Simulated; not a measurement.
# LiCs2F6Ga, PBE: a self-consistent calculation at fixed positions

Program: an electronic-structure code (development build), plane waves with its own PAW datasets. The cell is strained, with displaced atoms. It was generated, and needn't be a real material.

## Input

Lengths are in Å, energies in eV and positions fractional. Keys for the starting density, mixing and convergence are left out.

```yaml
crystal:
  lattice:
    - [3.2859, 5.455042, -0.029259]
    - [-3.177971, 5.392729, -0.197332]
    - [0.136793, -0.106475, 5.089043]
  atoms:
    - { symbol: Li, position: [0.987204, 0.011819, 0.517572] }
    - { symbol: Cs, position: [0.341796, 0.323348, 0.312812] }
    - { symbol: Cs, position: [0.669095, 0.685967, 0.759537] }
    - { symbol: F, position: [0.12325, 0.156221, 0.757436] }
    - { symbol: F, position: [0.696344, 0.162902, 0.804442] }
    - { symbol: F, position: [0.103913, 0.69203, 0.773729] }
    - { symbol: F, position: [0.271512, 0.889563, 0.259835] }
    - { symbol: F, position: [0.872331, 0.889978, 0.282396] }
    - { symbol: F, position: [0.890215, 0.23097, 0.211256] }
    - { symbol: Ga, position: [0.008468, 0.996145, 0.008019] }
kpoints:
  mp_grid: { grid: [3, 4, 4], shift: [0.0, 0.5, 0.0] }
magnetization:
  spin_polarized: false
scf:
  occupations: { method: fermi_dirac }
  lower_state_search: "off"
hamiltonian:
  pseudopotentials: { kind: paw }
  xc: pbe
basis:
  ecutwfc: 420
```

## Result

- Free energy: -20189.0880 eV per cell, -2018.9088 eV per atom (its zero depends on the PAW datasets)
- Energy extrapolated to zero smearing: -20189.0880 eV per cell
- Valence electrons: 76
- k-points at the start of the run: 24
- Spin: not polarised

Electrons near each atom are the smooth valence density's integral over a sphere (radii in Å: Li 1.40, Cs 1.40, F 0.96, Ga 1.40). The spheres may overlap, only waves up to 11 Å⁻¹ are summed, and the values aren't ionic charges.

| Atom | Electrons |
|---|---|
| Li 1 | 4.19 |
| Cs 2 | 6.69 |
| Cs 3 | 6.70 |
| F 4 | 6.70 |
| F 5 | 6.69 |
| F 6 | 6.68 |
| F 7 | 6.71 |
| F 8 | 6.75 |
| F 9 | 6.90 |
| Ga 10 | 13.69 |

Long-wave Fourier components of the smooth valence density, as its integral over the cell times exp(-iG·r), in electrons:

| h k l | d, Å | Re | Im |
|---|---|---|---|
| 1 0 0 | 5.599 | 23.7 | -0.17 |
| 0 1 0 | 5.495 | 24.1 | -2.87 |
| 1 1 0 | 5.419 | 20.2 | 1.57 |
| 0 0 1 | 5.080 | 9.97 | 0.02 |
| 0 1 -1 | 3.862 | 9.86 | 4.50 |
| 1 0 1 | 3.809 | 6.35 | 1.71 |
| 1 1 -1 | 3.788 | 11.3 | 2.91 |
| 1 0 -1 | 3.718 | 11.7 | 3.41 |
| 1 1 1 | 3.630 | 9.72 | -6.17 |
| 0 1 1 | 3.612 | 7.03 | -7.45 |
| 1 -1 0 | 3.228 | 11.5 | 0.52 |
| 2 1 0 | 3.182 | 8.99 | 2.32 |
| 1 2 0 | 3.125 | 10.9 | -5.87 |
| 2 0 0 | 2.800 | 1.04 | -2.23 |

This state isn't known to be the ground state.
